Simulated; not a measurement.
# Zn3Tb2Ge3, PBE: a self-consistent calculation at fixed positions

Program: an electronic-structure code (development build), plane waves with its own PAW datasets. The cell is a crystal's, with a point defect. It was generated, and needn't be a real material.

## Input

Lengths are in Å, energies in eV and positions fractional. Keys for the starting density, mixing and convergence are left out.

```yaml
crystal:
  lattice:
    - [6.821214, 0.024968, -0.013066]
    - [-3.388985, 5.822923, 0.019635]
    - [-0.007562, 0.008756, 3.927871]
  atoms:
    - { symbol: Zn, position: [0.98982, 0.983882, 0.992698] }
    - { symbol: Tb, position: [0.393965, 0.410424, 0.985393] }
    - { symbol: Tb, position: [0.006995, 0.591035, 0.959018] }
    - { symbol: Ge, position: [0.24666, 0.98925, 0.539992] }
    - { symbol: Ge, position: [0.766241, 0.769824, 0.482897] }
    - { symbol: Ge, position: [0.965183, 0.221367, 0.44696] }
    - { symbol: Zn, position: [0.343586, 0.666647, 0.502439] }
    - { symbol: Zn, position: [0.699033, 0.34463, 0.515512] }
kpoints:
  mp_grid: { grid: [3, 3, 5], shift: [0.5, 0.0, 0.5] }
magnetization:
  spin_polarized: false
scf:
  occupations: { method: fermi_dirac }
  lower_state_search: "off"
hamiltonian:
  pseudopotentials: { kind: paw }
  xc: pbe
basis:
  ecutwfc: 420
```

## Result

- Free energy: -42720.0640 eV per cell, -5340.0080 eV per atom (its zero depends on the PAW datasets)
- Energy extrapolated to zero smearing: -42719.2739 eV per cell
- Valence electrons: 116
- k-points at the start of the run: 23
- Spin: not polarised

Electrons near each atom are the smooth valence density's integral over a sphere (radii in Å: Zn 1.40, Tb 1.40, Ge 1.40). The spheres may overlap, only waves up to 11 Å⁻¹ are summed, and the values aren't ionic charges.

| Atom | Electrons |
|---|---|
| Zn 1 | 11.73 |
| Tb 2 | 17.03 |
| Tb 3 | 17.12 |
| Ge 4 | 12.96 |
| Ge 5 | 13.11 |
| Ge 6 | 13.09 |
| Zn 7 | 11.48 |
| Zn 8 | 11.48 |

Long-wave Fourier components of the smooth valence density, as its integral over the cell times exp(-iG·r), in electrons:

| h k l | d, Å | Re | Im |
|---|---|---|---|
| 1 0 0 | 5.908 | 18.6 | -6.22 |
| 1 -1 0 | 5.870 | 12.9 | -5.53 |
| 0 1 0 | 5.835 | -11.9 | 2.57 |
| 0 0 1 | 3.928 | -14.4 | 4.34 |
| 2 -1 0 | 3.410 | -6.17 | 1.85 |
| 1 1 0 | 3.390 | 15.1 | 0.29 |
| 1 -2 0 | 3.369 | 11.2 | -4.45 |
| 1 -1 -1 | 3.273 | 2.76 | -3.16 |
| 1 0 -1 | 3.272 | 3.68 | -9.88 |
| 1 0 1 | 3.269 | 12.5 | -11.8 |
| 0 1 1 | 3.265 | -18.0 | -2.79 |
| 1 -1 1 | 3.256 | 18.6 | -8.89 |
| 0 1 -1 | 3.252 | -12.1 | 1.18 |
| 2 0 0 | 2.954 | 2.21 | 19.5 |

This state isn't known to be the ground state.
